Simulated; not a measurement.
# Au2Se6Cs2, r2SCAN: a self-consistent calculation at fixed positions

Program: an electronic-structure code (development build), plane waves with its own PAW datasets. The cell is a slab in vacuum. It was generated, and needn't be a real material.

## Input

Lengths are in Å, energies in eV and positions fractional. Keys for the starting density, mixing and convergence are left out.

```yaml
crystal:
  lattice:
    - [7.834014, 0.0, 0.0]
    - [2.54878, -5.968893, 0.0]
    - [0.0, 0.0, 22.85396281]
  atoms:
    - { symbol: Au, position: [0.824104, 0.012605, 0.62807326] }
    - { symbol: Au, position: [0.120531, 0.649703, 0.46293757] }
    - { symbol: Se, position: [0.59293, 0.627279, 0.61626654] }
    - { symbol: Se, position: [0.37751, 0.983989, 0.46940037] }
    - { symbol: Se, position: [0.836704, 0.847055, 0.37192675] }
    - { symbol: Se, position: [0.798673, 0.680414, 0.55625457] }
    - { symbol: Se, position: [0.183787, 0.270686, 0.41166559] }
    - { symbol: Se, position: [0.140225, 0.877589, 0.52852986] }
    - { symbol: Cs, position: [0.705563, 0.342892, 0.46522516] }
    - { symbol: Cs, position: [0.261294, 0.297223, 0.62075548] }
kpoints:
  mp_grid: { grid: [3, 3, 1], shift: [0.0, 0.0, 0.0] }
magnetization:
  spin_polarized: false
scf:
  occupations: { method: fermi_dirac }
  lower_state_search: "off"
hamiltonian:
  pseudopotentials: { kind: paw }
  xc: r2scan
efield:
  axis: 3
  dipole_correction: true
  amplitude: -0.285
basis:
  ecutwfc: 500
```

## Result

- Free energy: -70567.4266 eV per cell, -7056.7427 eV per atom (its zero depends on the PAW datasets)
- Energy extrapolated to zero smearing: -70567.2871 eV per cell
- Valence electrons: 152
- k-points at the start of the run: 5
- Spin: not polarised

Electrons near each atom are the smooth valence density's integral over a sphere (radii in Å: Au 1.40, Se 1.40, Cs 1.40). The spheres may overlap, only waves up to 11 Å⁻¹ are summed, and the values aren't ionic charges.

| Atom | Electrons |
|---|---|
| Au 1 | 17.64 |
| Au 2 | 18.00 |
| Se 3 | 14.98 |
| Se 4 | 14.91 |
| Se 5 | 14.63 |
| Se 6 | 14.99 |
| Se 7 | 14.95 |
| Se 8 | 15.27 |
| Cs 9 | 6.68 |
| Cs 10 | 6.67 |

Long-wave Fourier components of the smooth valence density, as the integral over the cell of the density times exp(-iG·r), in electrons:

| h k l | d, Å | Re | Im |
|---|---|---|---|
| 0 0 1 | 22.854 | -129 | 9.46 |
| 0 0 2 | 11.427 | 72.1 | -10.6 |
| 0 0 3 | 7.618 | -12.6 | 1.57 |
| 1 0 0 | 7.205 | 22.5 | 3.39 |
| 1 0 1 | 6.871 | -35.4 | -5.08 |
| 1 0 -1 | 6.871 | -3.51 | 12.7 |
| 1 0 2 | 6.094 | 39.3 | -7.80 |
| 1 0 -2 | 6.094 | -14.9 | -32.6 |
| 0 1 0 | 5.969 | 16.2 | 32.8 |
| 1 1 0 | 5.865 | -15.0 | 11.6 |
| 0 1 1 | 5.775 | -17.0 | -30.3 |
| 0 1 -1 | 5.775 | -7.45 | -28.5 |
| 0 0 4 | 5.713 | -22.5 | 12.2 |
| 1 1 1 | 5.681 | 19.3 | 6.13 |

This state isn't known to be the ground state.
